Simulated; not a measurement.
# Sr2B4Ir4, a composed functional: a self-consistent calculation at fixed positions

Program: an electronic-structure code (development build), plane waves with its own PAW datasets. The cell is a slab in vacuum. It was generated, and needn't be a real material.

## Input

Lengths are in Å, energies in eV and positions fractional. Keys for the starting density, mixing and convergence are left out.

```yaml
crystal:
  lattice:
    - [6.476242, 0.0, 0.0]
    - [-1.656742, -5.457322, 0.0]
    - [0.0, 0.0, 20.5660257]
  atoms:
    - { symbol: Sr, position: [0.958009, 0.051866, 0.41330299] }
    - { symbol: Sr, position: [0.208173, 0.94863, 0.58669701] }
    - { symbol: B, position: [0.850644, 0.590229, 0.49139958] }
    - { symbol: B, position: [0.726468, 0.045683, 0.57431702] }
    - { symbol: B, position: [0.317759, 0.433864, 0.51370239] }
    - { symbol: B, position: [0.43255, 0.950091, 0.43331978] }
    - { symbol: Ir, position: [0.563871, 0.261961, 0.50196986] }
    - { symbol: Ir, position: [0.000401, 0.376483, 0.56204426] }
    - { symbol: Ir, position: [0.586124, 0.75684, 0.50575698] }
    - { symbol: Ir, position: [0.157471, 0.61982, 0.44471758] }
kpoints:
  mp_grid: { grid: [3, 4, 1], shift: [0.5, 0.5, 0.0] }
magnetization:
  spin_polarized: false
scf:
  occupations: { method: fermi_dirac }
  lower_state_search: "off"
hamiltonian:
  pseudopotentials: { kind: paw }
  xc: { exchange: r2scan, correlation: pbe }
efield:
  axis: 3
  dipole_correction: true
basis:
  ecutwfc: 500
```

## Result

- Free energy: -55520.5980 eV per cell, -5552.0598 eV per atom (its zero depends on the PAW datasets)
- Energy extrapolated to zero smearing: -55520.5042 eV per cell
- Valence electrons: 100
- k-points at the start of the run: 6
- Spin: not polarised

Electrons near each atom are the smooth valence density's integral over a sphere (radii in Å: Sr 1.40, B 1.15, Ir 1.40). The spheres may overlap, only waves up to 11 Å⁻¹ are summed, and the values aren't ionic charges.

| Atom | Electrons |
|---|---|
| Sr 1 | 7.98 |
| Sr 2 | 8.01 |
| B 3 | 2.80 |
| B 4 | 2.59 |
| B 5 | 2.96 |
| B 6 | 2.59 |
| Ir 7 | 16.05 |
| Ir 8 | 15.97 |
| Ir 9 | 16.12 |
| Ir 10 | 16.03 |

Long-wave Fourier components of the smooth valence density, as its integral over the cell times exp(-iG·r), in electrons:

| h k l | d, Å | Re | Im |
|---|---|---|---|
| 0 0 1 | 20.566 | -93.0 | 1.71 |
| 0 0 2 | 10.283 | 74.1 | -2.94 |
| 0 0 3 | 6.855 | -49.5 | 3.41 |
| 1 0 0 | 6.197 | 3.98 | -3.34 |
| 1 0 1 | 5.934 | -2.32 | 2.09 |
| 1 0 -1 | 5.934 | -0.16 | 1.84 |
| 0 1 0 | 5.457 | -7.08 | 0.14 |
| 1 0 2 | 5.308 | -3.51 | 1.39 |
| 1 0 -2 | 5.308 | -8.52 | 2.03 |
| 0 1 1 | 5.275 | 13.2 | -0.56 |
| 0 1 -1 | 5.275 | 2.70 | -0.03 |
| 0 0 4 | 5.141 | 25.7 | -3.14 |
| 1 -1 0 | 4.854 | -17.3 | 9.86 |
| 0 1 2 | 4.821 | -19.6 | 1.15 |

This state isn't known to be the ground state.
